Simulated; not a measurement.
# Ca4Pd2Ge6, PBE: a self-consistent calculation at fixed positions

Program: an electronic-structure code (development build), plane waves with its own PAW datasets. The cell is a known structure type with other elements put in, then strained and with its atoms displaced. It was generated, and needn't be a real material.

## Input

Lengths are in Å, energies in eV and positions fractional. Keys for the starting density, mixing and convergence are left out.

```yaml
crystal:
  lattice:
    - [4.113637, 7.116262, -0.12627]
    - [-4.043047, 7.075506, -0.019165]
    - [-0.05612, -0.043996, 4.174768]
  atoms:
    - { symbol: Ca, position: [0.503405, 0.49332, 0.002182] }
    - { symbol: Ca, position: [0.499231, 0.000261, 0.980525] }
    - { symbol: Ca, position: [0.004442, 0.498027, 0.998835] }
    - { symbol: Pd, position: [0.328125, 0.339163, 0.494473] }
    - { symbol: Pd, position: [0.66793, 0.664199, 0.504557] }
    - { symbol: Ge, position: [0.168792, 0.163515, 0.494862] }
    - { symbol: Ge, position: [0.833856, 0.329437, 0.506266] }
    - { symbol: Ge, position: [0.674687, 0.163947, 0.506476] }
    - { symbol: Ge, position: [0.831146, 0.83784, 0.498789] }
    - { symbol: Ge, position: [0.161742, 0.673863, 0.497892] }
    - { symbol: Ge, position: [0.324324, 0.833718, 0.507019] }
    - { symbol: Ca, position: [0.004786, 0.000631, 0.994891] }
kpoints:
  mp_grid: { grid: [3, 3, 4], shift: [0.0, 0.5, 0.0] }
magnetization:
  spin_polarized: false
scf:
  occupations: { method: fermi_dirac }
  lower_state_search: "off"
hamiltonian:
  pseudopotentials: { kind: paw }
  xc: pbe
basis:
  ecutwfc: 420
```

## Result

- Free energy: -46990.0725 eV per cell, -3915.8394 eV per atom (its zero depends on the PAW datasets)
- Energy extrapolated to zero smearing: -46990.0059 eV per cell
- Valence electrons: 160
- k-points at the start of the run: 19
- Spin: not polarised

Electrons near each atom are the smooth valence density's integral over a sphere (radii in Å: Ca 1.40, Pd 1.40, Ge 1.40). The spheres may overlap, only waves up to 11 Å⁻¹ are summed, and the values aren't ionic charges.

| Atom | Electrons |
|---|---|
| Ca 1 | 8.51 |
| Ca 2 | 8.50 |
| Ca 3 | 8.52 |
| Pd 4 | 17.54 |
| Pd 5 | 17.52 |
| Ge 6 | 13.31 |
| Ge 7 | 13.32 |
| Ge 8 | 13.32 |
| Ge 9 | 13.31 |
| Ge 10 | 13.36 |
| Ge 11 | 13.32 |
| Ca 12 | 8.66 |

Long-wave Fourier components of the smooth valence density, as its integral over the cell times exp(-iG·r), in electrons:

| h k l | d, Å | Re | Im |
|---|---|---|---|
| 1 0 0 | 7.099 | -1.76 | -0.41 |
| 1 1 0 | 7.095 | -1.88 | 0.20 |
| 0 1 0 | 7.041 | -2.83 | -0.18 |
| 0 0 1 | 4.173 | -68.2 | 1.78 |
| 2 1 0 | 4.108 | 5.90 | 0.50 |
| 1 -1 0 | 4.077 | 5.80 | -0.09 |
| 1 2 0 | 4.074 | 5.80 | -0.24 |
| 1 0 -1 | 3.651 | 2.57 | 0.67 |
| 1 1 -1 | 3.630 | 0.22 | -0.36 |
| 0 1 1 | 3.610 | 1.43 | 0.52 |
| 0 1 -1 | 3.570 | 2.36 | -1.87 |
| 1 1 1 | 3.565 | 2.22 | -0.04 |
| 2 0 0 | 3.550 | -22.1 | -1.67 |
| 2 2 0 | 3.547 | -17.8 | -0.55 |

This state isn't known to be the ground state.
